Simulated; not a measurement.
# Ru2Si2Y2, a composed functional: a self-consistent calculation at fixed positions

Program: an electronic-structure code (development build), plane waves with its own PAW datasets. The cell is a known structure type with other elements put in, then strained and with its atoms displaced. It was generated, and needn't be a real material.

## Input

Lengths are in Å, energies in eV and positions fractional. Keys for the starting density, mixing and convergence are left out.

```yaml
crystal:
  lattice:
    - [4.215184, 0.051501, 0.001785]
    - [0.051501, 4.374336, -0.010467]
    - [0.002817, -0.016519, 6.664992]
  atoms:
    - { symbol: Ru, position: [0.725652, 0.231013, 0.014682] }
    - { symbol: Ru, position: [0.287316, 0.770194, 0.997497] }
    - { symbol: Si, position: [0.275247, 0.278293, 0.147071] }
    - { symbol: Si, position: [0.77151, 0.696614, 0.83658] }
    - { symbol: "Y", position: [0.233757, 0.240023, 0.664557] }
    - { symbol: "Y", position: [0.768017, 0.750516, 0.315126] }
kpoints:
  mp_grid: { grid: [4, 4, 3], shift: [0.0, 0.5, 0.0] }
magnetization:
  spin_polarized: false
scf:
  occupations: { method: gaussian, width: 0.0266 }
  lower_state_search: "off"
hamiltonian:
  pseudopotentials: { kind: paw }
  xc: { exchange: { slater: 0.5, pbe: 0.5 }, correlation: lda }
basis:
  ecutwfc: 420
```

## Result

- Free energy: -20585.7318 eV per cell, -3430.9553 eV per atom (its zero depends on the PAW datasets)
- Energy extrapolated to zero smearing: -20585.7307 eV per cell
- Valence electrons: 62
- k-points at the start of the run: 24
- Spin: not polarised

Electrons near each atom are the smooth valence density's integral over a sphere (radii in Å: Ru 1.40, Si 1.40, Y 1.40). The spheres may overlap, only waves up to 11 Å⁻¹ are summed, and the values aren't ionic charges.

| Atom | Electrons |
|---|---|
| Ru 1 | 15.62 |
| Ru 2 | 15.53 |
| Si 3 | 4.15 |
| Si 4 | 3.74 |
| Y 5 | 8.82 |
| Y 6 | 8.88 |

Long-wave Fourier components of the smooth valence density, as its integral over the cell times exp(-iG·r), in electrons:

| h k l | d, Å | Re | Im |
|---|---|---|---|
| 0 0 1 | 6.665 | 23.9 | -1.45 |
| 0 1 0 | 4.373 | 2.37 | -0.08 |
| 1 0 0 | 4.214 | -3.27 | 0.22 |
| 0 1 -1 | 3.665 | -5.23 | 0.58 |
| 0 1 1 | 3.648 | 9.49 | 0.53 |
| 1 0 1 | 3.563 | 4.53 | 1.12 |
| 1 0 -1 | 3.561 | -14.5 | 0.25 |
| 0 0 2 | 3.333 | 12.8 | -2.63 |
| 1 1 0 | 3.072 | 6.00 | -0.91 |
| 1 -1 0 | 2.999 | -6.94 | -0.19 |
| 1 1 -1 | 2.793 | 18.7 | -0.06 |
| 1 1 1 | 2.787 | 22.3 | -0.95 |
| 1 -1 1 | 2.739 | -21.3 | 0.93 |
| 1 -1 -1 | 2.731 | -20.6 | 0.16 |

This state isn't known to be the ground state.
